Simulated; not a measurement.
# Ge2Ru2Lu2, r2SCAN: a self-consistent calculation at fixed positions

Program: an electronic-structure code (development build), plane waves with its own PAW datasets. The cell is a known structure type with other elements put in, at an estimated volume. It was generated, and needn't be a real material.

## Input

Lengths are in Å, energies in eV and positions fractional. Keys for the starting density, mixing and convergence are left out.

```yaml
crystal:
  lattice:
    - [2.101473, 3.639854, 0.0]
    - [-2.101473, 3.639854, 0.0]
    - [0.0, 0.0, 7.164345]
  atoms:
    - { symbol: Ge, position: [0.3333, 0.3334, 0.75] }
    - { symbol: Ge, position: [0.6666, 0.6667, 0.25] }
    - { symbol: Ru, position: [0.3333, 0.3334, 0.25] }
    - { symbol: Ru, position: [0.6666, 0.6667, 0.75] }
    - { symbol: Lu, position: [0.0, 0.0, 0.0] }
    - { symbol: Lu, position: [0.0, 0.0, 0.5] }
kpoints:
  mp_grid: { grid: [5, 5, 3], shift: [0.0, 0.0, 0.5] }
magnetization:
  spin_polarized: false
scf:
  occupations: { method: gaussian, width: 0.0124 }
  lower_state_search: "off"
hamiltonian:
  pseudopotentials: { kind: paw }
  xc: r2scan
basis:
  ecutwfc: 500
```

## Result

- Free energy: -49878.0753 eV per cell, -8313.0126 eV per atom (its zero depends on the PAW datasets)
- Energy extrapolated to zero smearing: -49878.0745 eV per cell
- Valence electrons: 110
- k-points at the start of the run: 18
- Spin: not polarised

Electrons near each atom are the smooth valence density's integral over a sphere (radii in Å: Ge 1.40, Ru 1.40, Lu 1.40). The spheres may overlap, only waves up to 11 Å⁻¹ are summed, and the values aren't ionic charges.

| Atom | Electrons |
|---|---|
| Ge 1 | 13.45 |
| Ge 2 | 13.45 |
| Ru 3 | 15.45 |
| Ru 4 | 15.45 |
| Lu 5 | 22.96 |
| Lu 6 | 22.96 |

Long-wave Fourier components of the smooth valence density, as its integral over the cell times exp(-iG·r), in electrons:

| h k l | d, Å | Re | Im |
|---|---|---|---|
| 0 1 0 | 3.640 | 16.0 | 0.01 |
| 1 0 0 | 3.640 | 16.0 | -0.01 |
| 1 1 0 | 3.640 | 16.0 | 0.00 |
| 0 0 2 | 3.582 | -6.03 | 0.00 |
| 0 1 1 | 3.245 | -0.53 | 0.00 |
| 0 1 -1 | 3.245 | 0.53 | 0.00 |
| 1 0 1 | 3.245 | -0.53 | 0.00 |
| 1 0 -1 | 3.245 | 0.53 | 0.00 |
| 1 1 1 | 3.245 | 0.53 | 0.00 |
| 1 1 -1 | 3.245 | -0.53 | 0.00 |
| 0 1 2 | 2.553 | 47.9 | -0.01 |
| 0 1 -2 | 2.553 | 47.9 | -0.01 |
| 1 0 2 | 2.553 | 47.9 | 0.01 |
| 1 0 -2 | 2.553 | 47.9 | 0.01 |

This state isn't known to be the ground state.
